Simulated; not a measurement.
# CuDy, PBE: a self-consistent calculation at fixed positions

Program: an electronic-structure code (development build), plane waves with its own PAW datasets. The cell matches entry 1524193 of the Crystallography Open Database, at 0.973 times its volume per atom.

## Input

Lengths are in Å, energies in eV and positions fractional. Keys for the starting density, mixing and convergence are left out.

```yaml
crystal:
  lattice:
    - [3.42801941, 0.0, 0.0]
    - [0.0, 3.42801941, 0.0]
    - [0.0, 0.0, 3.42801941]
  atoms:
    - { symbol: Cu, position: [0.0, 0.0, 0.0], spin: 1.0 }
    - { symbol: Dy, position: [0.5, 0.5, 0.5], spin: 5.0 }
kpoints:
  mp_grid: { grid: [5, 5, 5], shift: [0.5, 0.5, 0.5] }
magnetization:
  spin_polarized: true
scf:
  occupations: { method: methfessel_paxton, width: 0.0102 }
hamiltonian:
  pseudopotentials: { kind: paw }
  xc: pbe
basis:
  ecutwfc: 420
```

## Result

- Free energy: -17230.8576 eV per cell, -8615.4288 eV per atom (its zero depends on the PAW datasets)
- Energy extrapolated to zero smearing: -17230.8576 eV per cell
- Valence electrons: 39
- k-points at the start of the run: 63 (the crystal's symmetry wasn't imposed)
- Spin: collinear
- Total spin moment of the cell: about 5.0 μB

Electrons near each atom are the smooth valence density's integral over a sphere (radii in Å: Cu 1.40, Dy 1.40). The spheres may overlap, only waves up to 11 Å⁻¹ are summed, and the values aren't ionic charges. The spin moments are the program's own, from other spheres that don't overlap.

| Atom | Electrons | Spin moment, μB |
|---|---|---|
| Cu 1 | 18.54 | 0.07 |
| Dy 2 | 17.86 | 4.72 |

Long-wave Fourier components of the smooth valence density, as its integral over the cell times exp(-iG·r), in electrons:

| h k l | d, Å | Re | Im |
|---|---|---|---|
| 0 0 1 | 3.428 | 1.69 | 0.00 |
| 0 1 0 | 3.428 | 1.69 | 0.00 |
| 1 0 0 | 3.428 | 1.69 | 0.00 |
| 0 1 1 | 2.424 | 23.5 | 0.00 |
| 0 1 -1 | 2.424 | 23.5 | 0.00 |
| 1 0 1 | 2.424 | 23.5 | 0.00 |
| 1 0 -1 | 2.424 | 23.5 | 0.00 |
| 1 1 0 | 2.424 | 23.5 | 0.00 |
| 1 -1 0 | 2.424 | 23.5 | 0.00 |
| 1 1 1 | 1.979 | 2.63 | 0.00 |
| 1 1 -1 | 1.979 | 2.61 | 0.00 |
| 1 -1 1 | 1.979 | 2.63 | 0.00 |
| 1 -1 -1 | 1.979 | 2.63 | 0.00 |
| 0 0 2 | 1.714 | 16.8 | 0.00 |

This state isn't known to be the ground state. An open f shell has many self-consistent states, and a run often ends in a higher one.
